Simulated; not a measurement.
# Ag2Pd2K2O6, r2SCAN: a self-consistent calculation at fixed positions

Program: an electronic-structure code (development build), plane waves with its own PAW datasets. The cell is a known structure type with other elements put in, then strained and with its atoms displaced. It was generated, and needn't be a real material.

## Input

Lengths are in Å, energies in eV and positions fractional. Keys for the starting density, mixing and convergence are left out.

```yaml
crystal:
  lattice:
    - [-0.002132, 3.820686, -0.03142]
    - [6.366139, -1.913898, 0.023879]
    - [1.799009, 0.055783, -6.899225]
  atoms:
    - { symbol: Ag, position: [0.646342, 0.28783, 0.922657] }
    - { symbol: Ag, position: [0.355948, 0.687903, 0.069637] }
    - { symbol: Pd, position: [0.014588, 0.015633, 0.221347] }
    - { symbol: Pd, position: [0.998559, 0.99083, 0.776378] }
    - { symbol: K, position: [0.349908, 0.699082, 0.573422] }
    - { symbol: K, position: [0.649541, 0.297371, 0.45517] }
    - { symbol: O, position: [0.80631, 0.662317, 0.8667] }
    - { symbol: O, position: [0.129212, 0.329555, 0.130328] }
    - { symbol: O, position: [0.489935, 0.009238, 0.80175] }
    - { symbol: O, position: [0.519208, 0.004534, 0.194466] }
    - { symbol: O, position: [0.165399, 0.301038, 0.721352] }
    - { symbol: O, position: [0.867136, 0.694676, 0.29323] }
kpoints:
  mp_grid: { grid: [5, 3, 3], shift: [0.5, 0.5, 0.5] }
magnetization:
  spin_polarized: false
scf:
  occupations: { method: fermi_dirac, width: 0.0269 }
  lower_state_search: "off"
hamiltonian:
  pseudopotentials: { kind: paw }
  xc: r2scan
basis:
  ecutwfc: 500
```

## Result

- Free energy: -35665.7489 eV per cell, -2972.1457 eV per atom (its zero depends on the PAW datasets)
- Energy extrapolated to zero smearing: -35665.7383 eV per cell
- Valence electrons: 128
- k-points at the start of the run: 23
- Spin: not polarised

Electrons near each atom are the smooth valence density's integral over a sphere (radii in Å: Ag 1.40, Pd 1.40, K 1.40, O 0.95). The spheres may overlap, only waves up to 11 Å⁻¹ are summed, and the values aren't ionic charges.

| Atom | Electrons |
|---|---|
| Ag 1 | 17.98 |
| Ag 2 | 17.86 |
| Pd 3 | 17.88 |
| Pd 4 | 17.93 |
| K 5 | 7.91 |
| K 6 | 7.92 |
| O 7 | 5.54 |
| O 8 | 5.56 |
| O 9 | 5.75 |
| O 10 | 5.71 |
| O 11 | 5.62 |
| O 12 | 5.55 |

Long-wave Fourier components of the smooth valence density, as its integral over the cell times exp(-iG·r), in electrons:

| h k l | d, Å | Re | Im |
|---|---|---|---|
| 0 0 1 | 6.901 | 31.2 | 2.33 |
| 0 1 0 | 6.161 | 18.5 | -2.15 |
| 0 1 1 | 5.305 | 10.8 | -0.33 |
| 0 1 -1 | 4.112 | -8.66 | -1.14 |
| 1 -1 0 | 3.654 | 3.70 | 0.86 |
| 1 0 0 | 3.644 | 3.04 | -0.22 |
| 0 0 2 | 3.450 | -16.0 | -0.42 |
| 0 1 2 | 3.396 | -20.3 | 1.17 |
| 1 0 1 | 3.349 | -10.6 | -2.76 |
| 1 -1 -1 | 3.311 | -11.2 | 2.15 |
| 1 -1 1 | 3.154 | 2.02 | 2.87 |
| 0 2 1 | 3.120 | -12.6 | -5.16 |
| 1 0 -1 | 3.109 | -0.65 | 2.48 |
| 0 2 0 | 3.081 | -8.45 | -5.49 |

This state isn't known to be the ground state.
